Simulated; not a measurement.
# HSnTlCa, a composed functional: a self-consistent calculation at fixed positions

Program: an electronic-structure code (development build), plane waves with its own PAW datasets. The cell is a known structure type with other elements put in, at an estimated volume, with no exact symmetry. It was generated, and needn't be a real material.

## Input

Lengths are in Å, energies in eV and positions fractional. Keys for the starting density, mixing and convergence are left out.

```yaml
crystal:
  lattice:
    - [2.2768318, 3.89090712, -0.05372825]
    - [-2.25936629, 3.88082325, -0.0225338]
    - [-0.03533979, -0.04988029, 5.12864599]
  atoms:
    - { symbol: H, position: [0.669584, 0.667768, 0.964294] }
    - { symbol: Sn, position: [0.345013, 0.318751, 0.446577] }
    - { symbol: Tl, position: [0.656388, 0.68382, 0.624443] }
    - { symbol: Ca, position: [0.018165, 0.990537, 0.996668] }
kpoints:
  mp_grid: { grid: [5, 5, 4], shift: [0.5, 0.0, 0.0] }
magnetization:
  spin_polarized: false
scf:
  occupations: { method: cold, width: 0.0261 }
  lower_state_search: "off"
hamiltonian:
  pseudopotentials: { kind: paw }
  xc: { exchange: { rpw86: 0.77, b88: 0.23 }, correlation: lyp }
basis:
  ecutwfc: 420
```

## Result

- Free energy: -19415.0284 eV per cell, -4853.7571 eV per atom (its zero depends on the PAW datasets)
- Energy extrapolated to zero smearing: -19415.0284 eV per cell
- Valence electrons: 38
- k-points at the start of the run: 51
- Spin: not polarised

Electrons near each atom are the smooth valence density's integral over a sphere (radii in Å: H 0.66, Sn 1.40, Tl 1.40, Ca 1.40). The spheres may overlap, only waves up to 11 Å⁻¹ are summed, and the values aren't ionic charges.

| Atom | Electrons |
|---|---|
| H 1 | 0.70 |
| Sn 2 | 12.44 |
| Tl 3 | 11.65 |
| Ca 4 | 8.38 |

Long-wave Fourier components of the smooth valence density, as its integral over the cell times exp(-iG·r), in electrons:

| h k l | d, Å | Re | Im |
|---|---|---|---|
| 0 0 1 | 5.128 | -9.38 | 3.80 |
| 1 0 0 | 3.925 | -4.24 | -1.01 |
| 0 1 0 | 3.910 | -1.49 | 0.07 |
| 1 1 0 | 3.885 | -3.62 | 0.08 |
| 1 0 -1 | 3.150 | 19.5 | 3.50 |
| 1 1 -1 | 3.126 | 5.41 | -2.26 |
| 0 1 1 | 3.112 | 3.44 | 2.75 |
| 0 1 -1 | 3.106 | 18.1 | 4.31 |
| 1 0 1 | 3.084 | 5.95 | 1.16 |
| 1 1 1 | 3.068 | 18.7 | -4.59 |
| 0 0 2 | 2.564 | 10.9 | -0.94 |
| 1 -1 0 | 2.268 | 15.4 | -0.93 |
| 2 1 0 | 2.253 | 15.4 | -0.96 |
| 1 2 0 | 2.245 | 15.3 | -0.04 |

This state isn't known to be the ground state.
